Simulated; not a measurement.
# Fe2, r2SCAN: a self-consistent calculation at fixed positions

Program: an electronic-structure code (development build), plane waves with its own PAW datasets. The cell is a known structure type with other elements put in, then strained and with its atoms displaced. It was generated, and needn't be a real material.

## Input

Lengths are in Å, energies in eV and positions fractional. Keys for the starting density, mixing and convergence are left out.

```yaml
crystal:
  lattice:
    - [2.411596, 0.002853, -0.026045]
    - [-1.203327, 2.021905, 0.01763]
    - [-0.041646, 0.008507, 3.772104]
  atoms:
    - { symbol: Fe, position: [0.467263, 0.731018, 0.235989] }
    - { symbol: Fe, position: [0.611657, 0.256348, 0.7693] }
kpoints:
  mp_grid: { grid: [8, 9, 5], shift: [0.5, 0.5, 0.0] }
magnetization:
  spin_polarized: false
scf:
  occupations: { method: fermi_dirac, width: 0.0196 }
  lower_state_search: "off"
hamiltonian:
  pseudopotentials: { kind: paw }
  xc: r2scan
basis:
  ecutwfc: 500
```

## Result

- Free energy: -8969.6317 eV per cell, -4484.8158 eV per atom (its zero depends on the PAW datasets)
- Energy extrapolated to zero smearing: -8969.6299 eV per cell
- Valence electrons: 32
- k-points at the start of the run: 180
- Spin: not polarised

Electrons near each atom are the smooth valence density's integral over a sphere (radii in Å: Fe 1.40). The spheres may overlap, only waves up to 11 Å⁻¹ are summed, and the values aren't ionic charges.

| Atom | Electrons |
|---|---|
| Fe 1 | 17.02 |
| Fe 2 | 17.02 |

Long-wave Fourier components of the smooth valence density, as its integral over the cell times exp(-iG·r), in electrons:

| h k l | d, Å | Re | Im |
|---|---|---|---|
| 0 0 1 | 3.771 | 2.69 | -0.04 |
| 1 0 0 | 2.074 | -15.1 | 3.82 |
| 1 -1 0 | 2.069 | -6.06 | 1.79 |
| 0 1 0 | 2.023 | -1.32 | -0.05 |
| 0 0 2 | 1.886 | -15.4 | 0.51 |
| 1 -1 -1 | 1.830 | -14.1 | 3.92 |
| 1 0 -1 | 1.830 | 5.04 | -1.19 |
| 1 0 1 | 1.805 | -7.68 | 2.08 |
| 1 -1 1 | 1.798 | 12.6 | -3.95 |
| 0 1 1 | 1.786 | 14.5 | 0.34 |
| 0 1 -1 | 1.780 | -14.7 | -0.83 |
| 1 -1 -2 | 1.409 | 1.69 | -0.44 |
| 1 0 -2 | 1.407 | 10.1 | -2.20 |
| 1 0 2 | 1.384 | 7.83 | -2.26 |

This state isn't known to be the ground state.
